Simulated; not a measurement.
# MgLiSnAg, HSE06: a self-consistent calculation at fixed positions

Program: an electronic-structure code (development build), plane waves with its own PAW datasets. The cell is a known structure type with other elements put in, then strained and with its atoms displaced. It was generated, and needn't be a real material.

## Input

Lengths are in Å, energies in eV and positions fractional. Keys for the starting density, mixing and convergence are left out.

```yaml
crystal:
  lattice:
    - [-0.070423, 3.146631, 3.202326]
    - [3.337532, -0.120385, 3.252288]
    - [3.320455, 3.179517, -0.103309]
  atoms:
    - { symbol: Mg, position: [0.478467, 0.5021, 0.488301] }
    - { symbol: Li, position: [0.737028, 0.754802, 0.745722] }
    - { symbol: Sn, position: [0.013614, 0.971628, 0.010728] }
    - { symbol: Ag, position: [0.291108, 0.215659, 0.272245] }
kpoints:
  mp_grid: { grid: [3, 3, 3], shift: [0, 0, 0] }
magnetization:
  spin_polarized: false
scf:
  occupations: { method: cold, width: 0.0104 }
hamiltonian:
  pseudopotentials: { kind: paw }
  xc: hse06
basis:
  ecutwfc: 420
```

## Result

The hybrid ran on the mesh above. Its free energy and density were then corrected to a 5×5×5 mesh, by adding the change that a PBE run showed between the two meshes.

- Free energy: -15751.8433 eV per cell, -3937.9608 eV per atom (its zero depends on the PAW datasets)
- Valence electrons: 46
- k-points at the start of the run: 14
- Spin: not polarised

Electrons near each atom are the smooth valence density's integral over a sphere (radii in Å: Mg 1.40, Li 1.40, Sn 1.40, Ag 1.40). The spheres may overlap, only waves up to 11 Å⁻¹ are summed, and the values aren't ionic charges.

| Atom | Electrons |
|---|---|
| Mg 1 | 8.95 |
| Li 2 | 2.82 |
| Sn 3 | 12.37 |
| Ag 4 | 18.25 |

Long-wave Fourier components of the smooth valence density, as its integral over the cell times exp(-iG·r), in electrons:

| h k l | d, Å | Re | Im |
|---|---|---|---|
| 0 1 0 | 3.869 | 5.16 | -10.4 |
| 0 0 1 | 3.842 | -0.06 | -13.7 |
| 1 0 0 | 3.787 | -1.88 | -13.9 |
| 1 1 1 | 3.681 | 4.81 | 10.8 |
| 0 1 1 | 3.363 | 0.75 | 0.44 |
| 1 1 0 | 3.276 | 0.66 | 2.20 |
| 1 0 1 | 3.220 | 1.54 | 5.16 |
| 1 0 -1 | 2.367 | 24.4 | -0.84 |
| 1 -1 0 | 2.358 | 23.0 | -5.17 |
| 0 1 -1 | 2.353 | 23.5 | 4.42 |
| 1 2 1 | 2.327 | 23.8 | 2.79 |
| 1 1 2 | 2.295 | 23.0 | -1.57 |
| 2 1 1 | 2.244 | 22.0 | -2.21 |
| 1 -1 -1 | 2.031 | 2.30 | 5.03 |

This state isn't known to be the ground state.
